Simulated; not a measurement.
# Rh4Y4Pb2, PBE: a self-consistent calculation at fixed positions

Program: an electronic-structure code (development build), plane waves with its own PAW datasets. The cell is a known structure type with other elements put in, then strained and with its atoms displaced. It was generated, and needn't be a real material.

## Input

Lengths are in Å, energies in eV and positions fractional. Keys for the starting density, mixing and convergence are left out.

```yaml
crystal:
  lattice:
    - [7.296614, -0.089638, 0.090925]
    - [-0.089638, 7.559884, -0.060083]
    - [0.043762, -0.028918, 3.517438]
  atoms:
    - { symbol: Rh, position: [0.369414, 0.86373, 0.967145] }
    - { symbol: Rh, position: [0.118695, 0.373982, 0.004941] }
    - { symbol: Rh, position: [0.622645, 0.120932, 0.004237] }
    - { symbol: Rh, position: [0.867151, 0.618078, 0.01465] }
    - { symbol: "Y", position: [0.15492, 0.675658, 0.50341] }
    - { symbol: "Y", position: [0.337366, 0.167521, 0.457068] }
    - { symbol: "Y", position: [0.818989, 0.317411, 0.5028] }
    - { symbol: "Y", position: [0.669299, 0.823951, 0.511007] }
    - { symbol: Pb, position: [0.994941, 0.020814, 0.960577] }
    - { symbol: Pb, position: [0.480843, 0.497134, 0.009406] }
kpoints:
  mp_grid: { grid: [3, 3, 5], shift: [0.5, 0.0, 0.0] }
magnetization:
  spin_polarized: false
scf:
  occupations: { method: fermi_dirac }
  lower_state_search: "off"
hamiltonian:
  pseudopotentials: { kind: paw }
  xc: pbe
basis:
  ecutwfc: 420
```

## Result

- Free energy: -64824.5768 eV per cell, -6482.4577 eV per atom (its zero depends on the PAW datasets)
- Energy extrapolated to zero smearing: -64824.4890 eV per cell
- Valence electrons: 140
- k-points at the start of the run: 23
- Spin: not polarised

Electrons near each atom are the smooth valence density's integral over a sphere (radii in Å: Rh 1.40, Y 1.40, Pb 1.40). The spheres may overlap, only waves up to 11 Å⁻¹ are summed, and the values aren't ionic charges.

| Atom | Electrons |
|---|---|
| Rh 1 | 16.49 |
| Rh 2 | 16.49 |
| Rh 3 | 16.57 |
| Rh 4 | 16.48 |
| Y 5 | 9.16 |
| Y 6 | 9.15 |
| Y 7 | 9.18 |
| Y 8 | 9.13 |
| Pb 9 | 12.24 |
| Pb 10 | 12.23 |

Long-wave Fourier components of the smooth valence density, as its integral over the cell times exp(-iG·r), in electrons:

| h k l | d, Å | Re | Im |
|---|---|---|---|
| 0 1 0 | 7.558 | -0.26 | -1.31 |
| 1 0 0 | 7.293 | -0.04 | 0.30 |
| 1 -1 0 | 5.312 | -15.4 | 2.19 |
| 1 1 0 | 5.187 | -13.2 | -0.63 |
| 0 2 0 | 3.779 | 2.06 | -2.86 |
| 2 0 0 | 3.647 | 3.95 | 1.85 |
| 0 0 1 | 3.516 | 40.6 | 1.30 |
| 1 -2 0 | 3.388 | -16.2 | 2.25 |
| 1 2 0 | 3.323 | 17.5 | -1.07 |
| 2 -1 0 | 3.315 | 14.7 | 0.71 |
| 2 1 0 | 3.254 | -14.8 | -4.03 |
| 0 1 -1 | 3.207 | 1.53 | -5.32 |
| 1 0 1 | 3.198 | 0.75 | -0.17 |
| 0 1 1 | 3.169 | -4.36 | 2.86 |

This state isn't known to be the ground state.
